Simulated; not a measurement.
# BaSi6, r2SCAN: a self-consistent calculation at fixed positions

Program: an electronic-structure code (development build), plane waves with its own PAW datasets. The cell is a known structure type with other elements put in, at an estimated volume. It was generated, and needn't be a real material.

## Input

Lengths are in Å, energies in eV and positions fractional. Keys for the starting density, mixing and convergence are left out.

```yaml
crystal:
  lattice:
    - [5.058438, 0.0, 0.0]
    - [0.0, 5.058438, 0.0]
    - [0.0, 0.0, 5.058438]
  atoms:
    - { symbol: Ba, position: [0.0, 0.0, 0.0] }
    - { symbol: Si, position: [0.207, 0.5, 0.5] }
    - { symbol: Si, position: [0.5, 0.207, 0.5] }
    - { symbol: Si, position: [0.793, 0.5, 0.5] }
    - { symbol: Si, position: [0.5, 0.793, 0.5] }
    - { symbol: Si, position: [0.5, 0.5, 0.207] }
    - { symbol: Si, position: [0.5, 0.5, 0.793] }
kpoints:
  mp_grid: { grid: [4, 4, 4], shift: [0.5, 0.5, 0.5] }
magnetization:
  spin_polarized: false
scf:
  occupations: { method: fermi_dirac }
  lower_state_search: "off"
hamiltonian:
  pseudopotentials: { kind: paw }
  xc: r2scan
basis:
  ecutwfc: 500
```

## Result

- Free energy: -9788.5648 eV per cell, -1398.3664 eV per atom (its zero depends on the PAW datasets)
- Energy extrapolated to zero smearing: -9788.5236 eV per cell
- Valence electrons: 34
- k-points at the start of the run: 4
- Spin: not polarised

Electrons near each atom are the smooth valence density's integral over a sphere (radii in Å: Ba 1.40, Si 1.40). The spheres may overlap, only waves up to 11 Å⁻¹ are summed, and the values aren't ionic charges.

| Atom | Electrons |
|---|---|
| Ba 1 | 7.33 |
| Si 2 | 4.77 |
| Si 3 | 4.77 |
| Si 4 | 4.77 |
| Si 5 | 4.77 |
| Si 6 | 4.77 |
| Si 7 | 4.77 |

Long-wave Fourier components of the smooth valence density, as its integral over the cell times exp(-iG·r), in electrons:

| h k l | d, Å | Re | Im |
|---|---|---|---|
| 0 0 1 | 5.058 | -2.65 | 0.00 |
| 0 1 0 | 5.058 | -2.65 | 0.00 |
| 1 0 0 | 5.058 | -2.65 | 0.00 |
| 0 1 1 | 3.577 | 6.07 | 0.00 |
| 0 1 -1 | 3.577 | 6.07 | 0.00 |
| 1 0 1 | 3.577 | 6.07 | 0.00 |
| 1 0 -1 | 3.577 | 6.07 | 0.00 |
| 1 1 0 | 3.577 | 6.07 | 0.00 |
| 1 -1 0 | 3.577 | 6.07 | 0.00 |
| 1 1 1 | 2.921 | 4.68 | 0.00 |
| 1 1 -1 | 2.921 | 4.68 | 0.00 |
| 1 -1 1 | 2.921 | 4.68 | 0.00 |
| 1 -1 -1 | 2.921 | 4.68 | 0.00 |
| 0 0 2 | 2.529 | 3.90 | 0.00 |

This state isn't known to be the ground state.
